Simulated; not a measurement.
# S4H2Cr2, r2SCAN: a self-consistent calculation at fixed positions

Program: an electronic-structure code (development build), plane waves with its own PAW datasets. The cell is a known structure type with other elements put in, at an estimated volume. It was generated, and needn't be a real material.

## Input

Lengths are in Å, energies in eV and positions fractional. Keys for the starting density, mixing and convergence are left out.

```yaml
crystal:
  lattice:
    - [3.83341075, 0.0, 0.0]
    - [0.0, 3.83341075, 0.0]
    - [0.0, 0.0, 7.69537811]
  atoms:
    - { symbol: S, position: [0.75, 0.25, 0.5] }
    - { symbol: S, position: [0.25, 0.75, 0.5] }
    - { symbol: S, position: [0.25, 0.25, 0.1528] }
    - { symbol: S, position: [0.75, 0.75, 0.8472] }
    - { symbol: H, position: [0.25, 0.25, 0.8048] }
    - { symbol: H, position: [0.75, 0.75, 0.1952] }
    - { symbol: Cr, position: [0.25, 0.25, 0.4135] }
    - { symbol: Cr, position: [0.75, 0.75, 0.5865] }
kpoints:
  mp_grid: { grid: [5, 5, 3], shift: [0.5, 0.5, 0.5] }
magnetization:
  spin_polarized: true
scf:
  occupations: { method: fermi_dirac }
hamiltonian:
  pseudopotentials: { kind: paw }
  xc: r2scan
basis:
  ecutwfc: 500
```

## Result

- Free energy: -10413.1758 eV per cell, -1301.6470 eV per atom (its zero depends on the PAW datasets)
- Energy extrapolated to zero smearing: -10413.1208 eV per cell
- Valence electrons: 54
- k-points at the start of the run: 12
- Spin: collinear
- Total spin moment of the cell: about 4.5 μB

Electrons near each atom are the smooth valence density's integral over a sphere (radii in Å: S 1.32, H 0.66, Cr 1.40). The spheres may overlap, only waves up to 11 Å⁻¹ are summed, and the values aren't ionic charges. The spin moments are the program's own, from other spheres that don't overlap.

| Atom | Electrons | Spin moment, μB |
|---|---|---|
| S 1 | 6.52 | 0.03 |
| S 2 | 6.52 | 0.03 |
| S 3 | 5.29 | -0.09 |
| S 4 | 5.29 | -0.09 |
| H 5 | 0.45 | 0.64 |
| H 6 | 0.45 | 0.64 |
| Cr 7 | 15.39 | 1.42 |
| Cr 8 | 15.39 | 1.42 |

Long-wave Fourier components of the smooth valence density, as its integral over the cell times exp(-iG·r), in electrons:

| h k l | d, Å | Re | Im |
|---|---|---|---|
| 0 0 1 | 7.695 | -26.0 | 0.00 |
| 0 0 2 | 3.848 | 13.5 | 0.00 |
| 0 1 1 | 3.431 | -14.5 | 0.00 |
| 0 1 -1 | 3.431 | 14.5 | 0.00 |
| 1 0 1 | 3.431 | -14.5 | 0.00 |
| 1 0 -1 | 3.431 | 14.5 | 0.00 |
| 0 1 2 | 2.716 | 12.4 | 0.00 |
| 0 1 -2 | 2.716 | -12.4 | 0.00 |
| 1 0 2 | 2.716 | 12.4 | 0.00 |
| 1 0 -2 | 2.716 | -12.4 | 0.00 |
| 1 1 0 | 2.711 | -18.4 | 0.00 |
| 1 -1 0 | 2.711 | 18.4 | 0.00 |
| 0 0 3 | 2.565 | -7.40 | 0.00 |
| 1 1 1 | 2.557 | 8.09 | 0.00 |

This state isn't known to be the ground state.
